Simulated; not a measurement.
# PdO, PBE0: a self-consistent calculation at fixed positions

Program: an electronic-structure code (development build), plane waves with its own PAW datasets. The cell is a known structure type with other elements put in, at an estimated volume. It was generated, and needn't be a real material.

## Input

Lengths are in Å, energies in eV and positions fractional. Keys for the starting density, mixing and convergence are left out.

```yaml
crystal:
  lattice:
    - [0.0, 2.269572, 2.269572]
    - [2.269572, 0.0, 2.269572]
    - [2.269572, 2.269572, 0.0]
  atoms:
    - { symbol: Pd, position: [0.0, 0.0, 0.0], spin: 1.0 }
    - { symbol: O, position: [0.5, 0.5, 0.5] }
kpoints:
  mp_grid: { grid: [7, 7, 7], shift: [0, 0, 0] }
magnetization:
  spin_polarized: true
scf:
  occupations: { method: fermi_dirac }
hamiltonian:
  pseudopotentials: { kind: paw }
  xc: pbe0
basis:
  ecutwfc: 420
```

## Result

- Free energy: -7539.2268 eV per cell, -3769.6134 eV per atom (its zero depends on the PAW datasets)
- Energy extrapolated to zero smearing: -7539.2253 eV per cell
- Valence electrons: 24
- k-points at the start of the run: 20
- Spin: collinear
- Total spin moment of the cell: about 2.0 μB

Electrons near each atom are the smooth valence density's integral over a sphere (radii in Å: Pd 1.40, O 0.95). The spheres may overlap, only waves up to 11 Å⁻¹ are summed, and the values aren't ionic charges. The spin moments are the program's own, from other spheres that don't overlap.

| Atom | Electrons | Spin moment, μB |
|---|---|---|
| Pd 1 | 17.00 | 1.38 |
| O 2 | 5.64 | 0.51 |

Long-wave Fourier components of the smooth valence density, as the integral over the cell of the density times exp(-iG·r), in electrons:

| h k l | d, Å | Re | Im |
|---|---|---|---|
| 0 0 1 | 2.621 | 6.26 | 0.00 |
| 0 1 0 | 2.621 | 6.26 | 0.00 |
| 1 0 0 | 2.621 | 6.26 | 0.00 |
| 1 1 1 | 2.621 | 6.26 | 0.00 |
| 0 1 1 | 2.270 | 12.3 | 0.00 |
| 1 0 1 | 2.270 | 12.3 | 0.00 |
| 1 1 0 | 2.270 | 12.3 | 0.00 |
| 0 1 -1 | 1.605 | 7.07 | 0.00 |
| 1 0 -1 | 1.605 | 7.07 | 0.00 |
| 1 1 2 | 1.605 | 7.07 | 0.00 |
| 1 2 1 | 1.605 | 7.07 | 0.00 |
| 1 -1 0 | 1.605 | 7.07 | 0.00 |
| 2 1 1 | 1.605 | 7.07 | 0.00 |
| 0 1 2 | 1.369 | 1.88 | 0.00 |

This state isn't known to be the ground state.
